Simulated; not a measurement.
# Cd2S4In2, PBE: a self-consistent calculation at fixed positions

Program: an electronic-structure code (development build), plane waves with its own PAW datasets. The cell is a known structure type with other elements put in, at an estimated volume. It was generated, and needn't be a real material.

## Input

Lengths are in Å, energies in eV and positions fractional. Keys for the starting density, mixing and convergence are left out.

```yaml
crystal:
  lattice:
    - [3.706123, 0.0, 0.0]
    - [-1.853062, 3.2096, 0.0]
    - [0.0, 0.0, 14.50349]
  atoms:
    - { symbol: Cd, position: [0.3333, 0.6667, 0.5] }
    - { symbol: S, position: [0.0, 0.0, 0.333] }
    - { symbol: S, position: [0.0, 0.0, 0.667] }
    - { symbol: S, position: [0.3333, 0.6667, 0.167] }
    - { symbol: S, position: [0.3334, 0.6667, 0.833] }
    - { symbol: Cd, position: [0.0, 0.0, 0.0] }
    - { symbol: In, position: [0.6667, 0.3333, 0.25] }
    - { symbol: In, position: [0.6666, 0.3333, 0.75] }
kpoints:
  mp_grid: { grid: [6, 6, 2], shift: [0.0, 0.0, 0.5] }
magnetization:
  spin_polarized: false
scf:
  occupations: { method: fermi_dirac, width: 0.0185 }
  lower_state_search: "off"
hamiltonian:
  pseudopotentials: { kind: paw }
  xc: pbe
basis:
  ecutwfc: 420
```

## Result

- Free energy: -31313.0995 eV per cell, -3914.1374 eV per atom (its zero depends on the PAW datasets)
- Energy extrapolated to zero smearing: -31313.0948 eV per cell
- Valence electrons: 90
- k-points at the start of the run: 36
- Spin: not polarised

Electrons near each atom are the smooth valence density's integral over a sphere (radii in Å: Cd 1.40, S 1.32, In 1.40). The spheres may overlap, only waves up to 11 Å⁻¹ are summed, and the values aren't ionic charges.

| Atom | Electrons |
|---|---|
| Cd 1 | 18.50 |
| S 2 | 5.46 |
| S 3 | 5.46 |
| S 4 | 5.46 |
| S 5 | 5.46 |
| Cd 6 | 18.50 |
| In 7 | 11.82 |
| In 8 | 11.82 |

Long-wave Fourier components of the smooth valence density, as its integral over the cell times exp(-iG·r), in electrons:

| h k l | d, Å | Re | Im |
|---|---|---|---|
| 0 0 2 | 7.252 | 3.20 | 0.00 |
| 0 0 4 | 3.626 | 40.5 | 0.00 |
| 0 1 0 | 3.210 | 2.03 | 3.51 |
| 1 -1 0 | 3.210 | 2.02 | 3.51 |
| 1 0 0 | 3.210 | 2.03 | -3.51 |
| 0 1 1 | 3.134 | 16.5 | -9.50 |
| 0 1 -1 | 3.134 | 16.5 | -9.50 |
| 1 -1 1 | 3.134 | 16.5 | -9.50 |
| 1 -1 -1 | 3.134 | 16.5 | -9.50 |
| 1 0 1 | 3.134 | 16.5 | 9.50 |
| 1 0 -1 | 3.134 | 16.5 | 9.51 |
| 0 1 2 | 2.935 | 12.7 | 22.1 |
| 0 1 -2 | 2.935 | 12.7 | 22.1 |
| 1 -1 2 | 2.935 | 12.7 | 22.1 |

This state isn't known to be the ground state.
